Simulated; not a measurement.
# Na3BO3, PBE: a self-consistent calculation at fixed positions

Program: an electronic-structure code (development build), plane waves with its own PAW datasets. The cell is a known structure type with other elements put in, at an estimated volume. It was generated, and needn't be a real material.

## Input

Lengths are in Å, energies in eV and positions fractional. Keys for the starting density, mixing and convergence are left out.

```yaml
crystal:
  lattice:
    - [5.110748, 2.950692, 1.166781]
    - [-5.110748, 2.950692, 1.166781]
    - [0.0, -5.901384, 1.166781]
  atoms:
    - { symbol: Na, position: [0.5005, 0.4995, 0.0] }
    - { symbol: Na, position: [0.0, 0.5005, 0.4995] }
    - { symbol: Na, position: [0.4995, 0.0, 0.5005] }
    - { symbol: B, position: [0.0, 0.0, 0.0] }
    - { symbol: O, position: [0.862, 0.138, 0.0] }
    - { symbol: O, position: [0.0, 0.862, 0.138] }
    - { symbol: O, position: [0.138, 0.0, 0.862] }
kpoints:
  mp_grid: { grid: [6, 6, 6], shift: [0.0, 0.0, 0.0] }
magnetization:
  spin_polarized: false
scf:
  occupations: { method: gaussian, width: 0.2722 }
  lower_state_search: "off"
hamiltonian:
  pseudopotentials: { kind: paw }
  xc: pbe
basis:
  ecutwfc: 420
```

## Result

- Free energy: -6322.0528 eV per cell, -903.1504 eV per atom (its zero depends on the PAW datasets)
- Energy extrapolated to zero smearing: -6322.0521 eV per cell
- Valence electrons: 48
- k-points at the start of the run: 32
- Spin: not polarised

Electrons near each atom are the smooth valence density's integral over a sphere (radii in Å: Na 1.40, B 1.15, O 0.95). The spheres may overlap, only waves up to 11 Å⁻¹ are summed, and the values aren't ionic charges.

| Atom | Electrons |
|---|---|
| Na 1 | 8.39 |
| Na 2 | 8.39 |
| Na 3 | 8.39 |
| B 4 | 4.93 |
| O 5 | 5.80 |
| O 6 | 5.80 |
| O 7 | 5.80 |

Long-wave Fourier components of the smooth valence density, as the integral over the cell of the density times exp(-iG·r), in electrons:

| h k l | d, Å | Re | Im |
|---|---|---|---|
| 1 -1 0 | 5.111 | 0.72 | -3.29 |
| 0 1 -1 | 5.111 | 0.72 | -3.29 |
| 1 0 -1 | 5.111 | 0.72 | 3.29 |
| 0 1 0 | 3.255 | 5.53 | 0.00 |
| 1 0 0 | 3.255 | 5.53 | 0.00 |
| 0 0 1 | 3.255 | 5.53 | 0.00 |
| 1 -2 1 | 2.951 | -9.06 | 0.00 |
| 2 -1 -1 | 2.951 | -9.06 | 0.00 |
| 1 1 -2 | 2.951 | -9.06 | 0.00 |
| 1 1 -1 | 2.745 | 23.1 | 0.00 |
| 1 -1 1 | 2.745 | 23.1 | 0.00 |
| 1 -1 -1 | 2.745 | 23.1 | 0.00 |
| 2 -2 0 | 2.555 | 14.3 | -9.25 |
| 0 2 -2 | 2.555 | 14.3 | -9.25 |

This state isn't known to be the ground state.
